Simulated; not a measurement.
# SbBr6Rb2, revPBE: a self-consistent calculation at fixed positions

Program: an electronic-structure code (development build), plane waves with its own PAW datasets. The cell is a known structure type with other elements put in, at an estimated volume. It was generated, and needn't be a real material.

## Input

Lengths are in Å, energies in eV and positions fractional. Keys for the starting density, mixing and convergence are left out.

```yaml
crystal:
  lattice:
    - [0.0, 5.270557, 5.270557]
    - [5.270557, 0.0, 5.270557]
    - [5.270557, 5.270557, 0.0]
  atoms:
    - { symbol: Sb, position: [0.0, 0.0, 0.0] }
    - { symbol: Br, position: [0.7603, 0.2397, 0.2397] }
    - { symbol: Br, position: [0.2397, 0.7603, 0.2397] }
    - { symbol: Br, position: [0.2397, 0.7603, 0.7603] }
    - { symbol: Br, position: [0.7603, 0.2397, 0.7603] }
    - { symbol: Br, position: [0.2397, 0.2397, 0.7603] }
    - { symbol: Br, position: [0.7603, 0.7603, 0.2397] }
    - { symbol: Rb, position: [0.25, 0.25, 0.25] }
    - { symbol: Rb, position: [0.75, 0.75, 0.75] }
kpoints:
  mp_grid: { grid: [3, 3, 3], shift: [0.0, 0.0, 0.0] }
magnetization:
  spin_polarized: false
scf:
  occupations: { method: fermi_dirac, width: 0.0167 }
  lower_state_search: "off"
hamiltonian:
  pseudopotentials: { kind: paw }
  xc: revpbe
basis:
  ecutwfc: 420
```

## Result

- Free energy: -29769.7793 eV per cell, -3307.7533 eV per atom (its zero depends on the PAW datasets)
- Energy extrapolated to zero smearing: -29769.7772 eV per cell
- Valence electrons: 75
- k-points at the start of the run: 4
- Spin: not polarised

Electrons near each atom are the smooth valence density's integral over a sphere (radii in Å: Sb 1.40, Br 1.40, Rb 1.40). The spheres may overlap, only waves up to 11 Å⁻¹ are summed, and the values aren't ionic charges.

| Atom | Electrons |
|---|---|
| Sb 1 | 13.28 |
| Br 2 | 6.16 |
| Br 3 | 6.16 |
| Br 4 | 6.16 |
| Br 5 | 6.16 |
| Br 6 | 6.16 |
| Br 7 | 6.16 |
| Rb 8 | 7.45 |
| Rb 9 | 7.45 |

Long-wave Fourier components of the smooth valence density, as its integral over the cell times exp(-iG·r), in electrons:

| h k l | d, Å | Re | Im |
|---|---|---|---|
| 0 0 1 | 6.086 | 14.9 | 0.00 |
| 0 1 0 | 6.086 | 14.9 | 0.00 |
| 1 0 0 | 6.086 | 14.9 | 0.00 |
| 1 1 1 | 6.086 | 14.9 | 0.00 |
| 0 1 1 | 5.271 | 9.48 | 0.00 |
| 1 0 1 | 5.271 | 9.48 | 0.00 |
| 1 1 0 | 5.271 | 9.48 | 0.00 |
| 0 1 -1 | 3.727 | 12.8 | 0.00 |
| 1 0 -1 | 3.727 | 12.8 | 0.00 |
| 1 1 2 | 3.727 | 12.8 | 0.00 |
| 1 2 1 | 3.727 | 12.8 | 0.00 |
| 1 -1 0 | 3.727 | 12.8 | 0.00 |
| 2 1 1 | 3.727 | 12.8 | 0.00 |
| 0 1 2 | 3.178 | 8.75 | 0.00 |

This state isn't known to be the ground state.
